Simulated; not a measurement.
# Be2O2, LDA: a self-consistent calculation at fixed positions

Program: an electronic-structure code (development build), plane waves with its own PAW datasets. The cell matches entry 9015790 of the Crystallography Open Database, at 0.975 times its volume per atom.

## Input

Lengths are in Å, energies in eV and positions fractional. Keys for the starting density, mixing and convergence are left out.

```yaml
crystal:
  lattice:
    - [2.67784322, 0.0, 0.0]
    - [-1.33892161, 2.31907848, 0.0]
    - [0.0, 0.0, 4.3487928]
  atoms:
    - { symbol: Be, position: [0.33333, 0.66667, 0.0] }
    - { symbol: Be, position: [0.66666, 0.33333, 0.5] }
    - { symbol: O, position: [0.33333, 0.66667, 0.3773] }
    - { symbol: O, position: [0.66666, 0.33333, 0.8773] }
kpoints:
  mp_grid: { grid: [8, 8, 4], shift: [0.0, 0.0, 0.5] }
magnetization:
  spin_polarized: false
scf:
  occupations: { method: cold, width: 0.1279 }
  lower_state_search: "off"
hamiltonian:
  pseudopotentials: { kind: paw }
  xc: lda
basis:
  ecutwfc: 420
```

## Result

- Free energy: -1293.5214 eV per cell, -323.3803 eV per atom (its zero depends on the PAW datasets)
- Energy extrapolated to zero smearing: -1293.5214 eV per cell
- Valence electrons: 16
- k-points at the start of the run: 20
- Spin: not polarised

Electrons near each atom are the smooth valence density's integral over a sphere (radii in Å: Be 1.31, O 0.95). The spheres may overlap, only waves up to 11 Å⁻¹ are summed, and the values aren't ionic charges.

| Atom | Electrons |
|---|---|
| Be 1 | 4.60 |
| Be 2 | 4.60 |
| O 3 | 5.92 |
| O 4 | 5.92 |

Long-wave Fourier components of the smooth valence density, as its integral over the cell times exp(-iG·r), in electrons:

| h k l | d, Å | Re | Im |
|---|---|---|---|
| 1 0 0 | 2.319 | -3.94 | 0.00 |
| 0 1 0 | 2.319 | -3.94 | 0.00 |
| 1 -1 0 | 2.319 | -3.94 | 0.00 |
| 0 0 2 | 2.174 | 0.57 | 6.88 |
| 1 0 1 | 2.046 | -3.84 | 3.71 |
| 1 0 -1 | 2.046 | 3.84 | 3.71 |
| 0 1 1 | 2.046 | 3.84 | -3.71 |
| 0 1 -1 | 2.046 | -3.84 | -3.71 |
| 1 -1 1 | 2.046 | 3.84 | -3.71 |
| 1 -1 -1 | 2.046 | -3.84 | -3.71 |
| 0 1 2 | 1.586 | -0.06 | -2.04 |
| 0 1 -2 | 1.586 | -0.06 | 2.04 |
| 1 0 2 | 1.586 | -0.06 | -2.04 |
| 1 0 -2 | 1.586 | -0.06 | 2.04 |

This state isn't known to be the ground state.
